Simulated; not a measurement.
# Se4ReSi2, PBEsol with spin-orbit coupling: a self-consistent calculation at fixed positions

Program: an electronic-structure code (development build), plane waves with its own PAW datasets. The cell is a known structure type with other elements put in, at an estimated volume. It was generated, and needn't be a real material.

## Input

Lengths are in Å, energies in eV and positions fractional. Keys for the starting density, mixing and convergence are left out.

```yaml
crystal:
  lattice:
    - [0.0, 5.640183, 0.0]
    - [5.640183, 0.0, 0.0]
    - [2.820092, 2.820092, -5.346051]
  atoms:
    - { symbol: Se, position: [0.382, 0.361, 0.766] }
    - { symbol: Se, position: [0.639, 0.148, 0.234] }
    - { symbol: Se, position: [0.852, 0.873, 0.766] }
    - { symbol: Se, position: [0.127, 0.618, 0.234] }
    - { symbol: Re, position: [0.25, 0.75, 0.5], spin: 2, spin_axis: [0.42282, 0.42282, -0.80153] }
    - { symbol: Si, position: [0.75, 0.25, 0.5] }
    - { symbol: Si, position: [0.0, 0.0, 0.0] }
kpoints:
  mp_grid: { grid: [4, 4, 4], shift: [0.0, 0.0, 0.5] }
magnetization:
  noncollinear: true
  spin_orbit: true
scf:
  occupations: { method: cold, width: 0.0683 }
hamiltonian:
  pseudopotentials: { kind: paw_fr }
  xc: pbesol
total_charge: 2
basis:
  ecutwfc: 420
```

## Result

- Free energy: -33718.4311 eV per cell, -4816.9187 eV per atom (its zero depends on the PAW datasets)
- Energy extrapolated to zero smearing: -33718.4305 eV per cell
- Valence electrons: 85
- k-points at the start of the run: 64
- Spin: spinor wavefunctions
- Total spin moment of the cell: about (0.0, 0.0, -0.8) μB

Electrons near each atom are the smooth valence density's integral over a sphere (radii in Å: Se 1.40, Re 1.40, Si 1.40). The spheres may overlap, only waves up to 11 Å⁻¹ are summed, and the values aren't ionic charges. The spin moments are the program's own, under a smooth weight round each atom that overlaps its neighbours', so an atom can show some of a neighbour's spin and they needn't add up to the total.

| Atom | Electrons | Spin moment (x, y, z), μB |
|---|---|---|
| Se 1 | 14.96 | 0.00, 0.00, -0.01 |
| Se 2 | 14.96 | 0.00, 0.00, -0.01 |
| Se 3 | 14.96 | 0.00, 0.00, -0.01 |
| Se 4 | 14.96 | 0.00, 0.00, -0.01 |
| Re 5 | 13.29 | 0.01, 0.01, -0.40 |
| Si 6 | 3.23 | 0.00, 0.00, -0.03 |
| Si 7 | 3.19 | 0.00, 0.00, -0.02 |

Long-wave Fourier components of the smooth valence density, as its integral over the cell times exp(-iG·r), in electrons:

| h k l | d, Å | Re | Im |
|---|---|---|---|
| 0 0 1 | 5.346 | -6.52 | 0.00 |
| 0 1 1 | 4.989 | 1.18 | -7.00 |
| 1 0 1 | 4.989 | 1.18 | 7.00 |
| 0 1 0 | 4.989 | 1.18 | 7.00 |
| 1 0 0 | 4.989 | 1.18 | -7.00 |
| 1 -1 0 | 3.988 | -10.5 | 0.00 |
| 1 1 1 | 3.988 | -10.5 | 0.00 |
| 1 1 2 | 3.197 | 10.9 | -44.6 |
| 1 -1 1 | 3.197 | 10.9 | 44.6 |
| 1 -1 -1 | 3.197 | 10.9 | -44.6 |
| 1 1 0 | 3.197 | 10.9 | 44.6 |
| 0 1 2 | 3.013 | 1.57 | 9.51 |
| 1 0 2 | 3.013 | 1.57 | -9.51 |
| 0 1 -1 | 3.013 | 1.57 | -9.51 |

This state isn't known to be the ground state.
